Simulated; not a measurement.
# P2Li6, r2SCAN: a self-consistent calculation at fixed positions

Program: an electronic-structure code (development build), plane waves with its own PAW datasets. The cell matches entry 1010290 of the Crystallography Open Database, at 1.007 times its volume per atom.

## Input

Lengths are in Å, energies in eV and positions fractional. Keys for the starting density, mixing and convergence are left out.

```yaml
crystal:
  lattice:
    - [2.136688, 3.700849, 0.0]
    - [-2.136688, 3.700849, 0.0]
    - [0.0, 0.0, 7.595664]
  atoms:
    - { symbol: P, position: [0.3333, 0.3334, 0.25] }
    - { symbol: P, position: [0.6666, 0.6667, 0.75] }
    - { symbol: Li, position: [0.0, 0.0, 0.25] }
    - { symbol: Li, position: [0.0, 0.0, 0.75] }
    - { symbol: Li, position: [0.3333, 0.3334, 0.583] }
    - { symbol: Li, position: [0.6666, 0.6667, 0.083] }
    - { symbol: Li, position: [0.3333, 0.3334, 0.917] }
    - { symbol: Li, position: [0.6667, 0.6667, 0.417] }
kpoints:
  mp_grid: { grid: [5, 5, 3], shift: [0.0, 0.0, 0.5] }
magnetization:
  spin_polarized: false
scf:
  occupations: { method: gaussian, width: 0.0295 }
  lower_state_search: "off"
hamiltonian:
  pseudopotentials: { kind: paw }
  xc: r2scan
basis:
  ecutwfc: 500
```

## Result

- Free energy: -2755.5046 eV per cell, -344.4381 eV per atom (its zero depends on the PAW datasets)
- Energy extrapolated to zero smearing: -2755.5046 eV per cell
- Valence electrons: 28
- k-points at the start of the run: 38
- Spin: not polarised

Electrons near each atom are the smooth valence density's integral over a sphere (radii in Å: P 1.39, Li 1.40). The spheres may overlap, only waves up to 11 Å⁻¹ are summed, and the values aren't ionic charges.

| Atom | Electrons |
|---|---|
| P 1 | 4.53 |
| P 2 | 4.53 |
| Li 3 | 2.90 |
| Li 4 | 2.90 |
| Li 5 | 2.73 |
| Li 6 | 2.73 |
| Li 7 | 2.73 |
| Li 8 | 2.73 |

Long-wave Fourier components of the smooth valence density, as its integral over the cell times exp(-iG·r), in electrons:

| h k l | d, Å | Re | Im |
|---|---|---|---|
| 0 0 2 | 3.798 | -5.79 | 0.00 |
| 0 1 0 | 3.701 | -2.80 | 0.00 |
| 1 0 0 | 3.701 | -2.80 | 0.00 |
| 1 1 0 | 3.701 | -2.79 | 0.00 |
| 0 1 1 | 3.327 | -0.61 | 0.00 |
| 0 1 -1 | 3.327 | 0.61 | 0.00 |
| 1 0 1 | 3.327 | -0.61 | 0.00 |
| 1 0 -1 | 3.327 | 0.61 | 0.00 |
| 1 1 1 | 3.327 | 0.61 | 0.00 |
| 1 1 -1 | 3.327 | -0.61 | 0.00 |
| 0 1 2 | 2.651 | -4.01 | 0.00 |
| 0 1 -2 | 2.651 | -4.01 | 0.00 |
| 1 0 2 | 2.651 | -4.01 | 0.00 |
| 1 0 -2 | 2.651 | -4.00 | 0.00 |

This state isn't known to be the ground state.
